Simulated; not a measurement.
# Lu2ZrTeO6, a composed functional: a self-consistent calculation at fixed positions

Program: an electronic-structure code (development build), plane waves with its own PAW datasets. The cell is a known structure type with other elements put in, at an estimated volume. It was generated, and needn't be a real material.

## Input

Lengths are in Å, energies in eV and positions fractional. Keys for the starting density, mixing and convergence are left out.

```yaml
crystal:
  lattice:
    - [5.542751, 0.0, 0.0]
    - [-2.771376, 4.800171, 0.0]
    - [-2.771376, 1.600057, 4.946541]
  atoms:
    - { symbol: Lu, position: [0.29, 0.71, 0.87] }
    - { symbol: Lu, position: [0.76, 0.24, 0.28] }
    - { symbol: Zr, position: [0.993, 0.007, 0.979] }
    - { symbol: Te, position: [0.5, 0.5, 0.5] }
    - { symbol: O, position: [0.126, 0.278, 0.231] }
    - { symbol: O, position: [0.722, 0.617, 0.231] }
    - { symbol: O, position: [0.383, 0.874, 0.231] }
    - { symbol: O, position: [0.228, 0.386, 0.728] }
    - { symbol: O, position: [0.614, 0.114, 0.728] }
    - { symbol: O, position: [0.886, 0.772, 0.728] }
kpoints:
  mp_grid: { grid: [3, 3, 2], shift: [0, 0, 0] }
magnetization:
  spin_polarized: false
scf:
  occupations: { method: fermi_dirac }
hamiltonian:
  pseudopotentials: { kind: paw }
  xc:
    exchange: pbe
    correlation: pbe
    exx: [{ coeff: 0.302, omega: 0.497 }, { coeff: 0.132 }]
basis:
  ecutwfc: 420
```

## Result

The hybrid ran on the mesh above. Its free energy and density were then corrected to a 4×4×4 mesh, by adding the change that a PBE run showed between the two meshes.

- Free energy: -44042.3723 eV per cell, -4404.2372 eV per atom (its zero depends on the PAW datasets)
- Valence electrons: 114
- k-points at the start of the run: 10
- Spin: not polarised

Electrons near each atom are the smooth valence density's integral over a sphere (radii in Å: Lu 1.40, Zr 1.40, Te 1.40, O 0.95). The spheres may overlap, only waves up to 11 Å⁻¹ are summed, and the values aren't ionic charges.

| Atom | Electrons |
|---|---|
| Lu 1 | 23.15 |
| Lu 2 | 23.19 |
| Zr 3 | 10.36 |
| Te 4 | 14.31 |
| O 5 | 5.81 |
| O 6 | 5.81 |
| O 7 | 5.81 |
| O 8 | 5.78 |
| O 9 | 5.79 |
| O 10 | 5.79 |

Long-wave Fourier components of the smooth valence density, as its integral over the cell times exp(-iG·r), in electrons:

| h k l | d, Å | Re | Im |
|---|---|---|---|
| 0 0 1 | 4.947 | 6.48 | -4.20 |
| 0 1 0 | 4.567 | -7.96 | -0.56 |
| 1 0 0 | 4.567 | -7.94 | 0.56 |
| 1 -1 -1 | 4.567 | -7.95 | -0.56 |
| 0 1 1 | 4.030 | -14.3 | 15.0 |
| 1 0 -1 | 4.030 | -14.3 | -15.0 |
| 1 -1 0 | 4.030 | -14.3 | 15.0 |
| 0 1 -1 | 2.935 | 37.0 | 16.5 |
| 1 0 1 | 2.935 | 37.0 | -16.5 |
| 1 -1 -2 | 2.935 | 37.0 | 16.5 |
| 1 -2 -1 | 2.771 | 34.5 | 0.29 |
| 1 1 0 | 2.771 | 34.5 | 0.29 |
| 2 -1 -1 | 2.771 | 34.6 | -0.29 |
| 0 1 2 | 2.524 | -12.8 | 10.8 |

This state isn't known to be the ground state.
